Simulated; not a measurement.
# LaIn2As2, r2SCAN: a self-consistent calculation at fixed positions

Program: an electronic-structure code (development build), plane waves with its own PAW datasets. The cell is a known structure type with other elements put in, then strained and with its atoms displaced. It was generated, and needn't be a real material.

## Input

Lengths are in Å, energies in eV and positions fractional. Keys for the starting density, mixing and convergence are left out.

```yaml
crystal:
  lattice:
    - [2.130801, 3.691149, 0.002766]
    - [-2.139552, 3.696201, 0.004562]
    - [-0.000835, -2.453614, 8.910199]
  atoms:
    - { symbol: La, position: [0.505044, 0.529669, 0.509423] }
    - { symbol: In, position: [0.725112, 0.682293, 0.129918] }
    - { symbol: In, position: [0.275804, 0.302786, 0.882497] }
    - { symbol: As, position: [0.071848, 0.11322, 0.282089] }
    - { symbol: As, position: [0.912524, 0.896989, 0.719648] }
kpoints:
  mp_grid: { grid: [5, 5, 2], shift: [0.5, 0.5, 0.5] }
magnetization:
  spin_polarized: false
scf:
  occupations: { method: fermi_dirac, width: 0.0138 }
  lower_state_search: "off"
hamiltonian:
  pseudopotentials: { kind: paw }
  xc: r2scan
basis:
  ecutwfc: 500
```

## Result

- Free energy: -27221.2888 eV per cell, -5444.2578 eV per atom (its zero depends on the PAW datasets)
- Energy extrapolated to zero smearing: -27221.2880 eV per cell
- Valence electrons: 67
- k-points at the start of the run: 25
- Spin: not polarised

Electrons near each atom are the smooth valence density's integral over a sphere (radii in Å: La 1.40, In 1.40, As 1.40). The spheres may overlap, only waves up to 11 Å⁻¹ are summed, and the values aren't ionic charges.

| Atom | Electrons |
|---|---|
| La 1 | 8.13 |
| In 2 | 11.36 |
| In 3 | 11.33 |
| As 4 | 14.12 |
| As 5 | 14.14 |

Long-wave Fourier components of the smooth valence density, as its integral over the cell times exp(-iG·r), in electrons:

| h k l | d, Å | Re | Im |
|---|---|---|---|
| 0 0 1 | 8.913 | 2.10 | -0.08 |
| 0 0 2 | 4.456 | -15.9 | -0.57 |
| 0 1 0 | 3.667 | 6.04 | 0.12 |
| 1 0 0 | 3.659 | 11.9 | 1.17 |
| 1 1 -1 | 3.658 | 9.31 | 0.90 |
| 0 1 -1 | 3.565 | -0.24 | -2.27 |
| 1 1 0 | 3.562 | -1.28 | -1.60 |
| 1 0 -1 | 3.560 | -2.10 | -0.01 |
| 0 1 1 | 3.240 | -5.85 | -0.44 |
| 1 0 1 | 3.233 | 0.02 | -1.40 |
| 1 1 -2 | 3.230 | -2.69 | 0.09 |
| 1 1 1 | 3.042 | -38.8 | 0.80 |
| 0 1 -2 | 3.041 | -37.8 | -1.09 |
| 1 0 -2 | 3.039 | -39.3 | -2.70 |

This state isn't known to be the ground state.
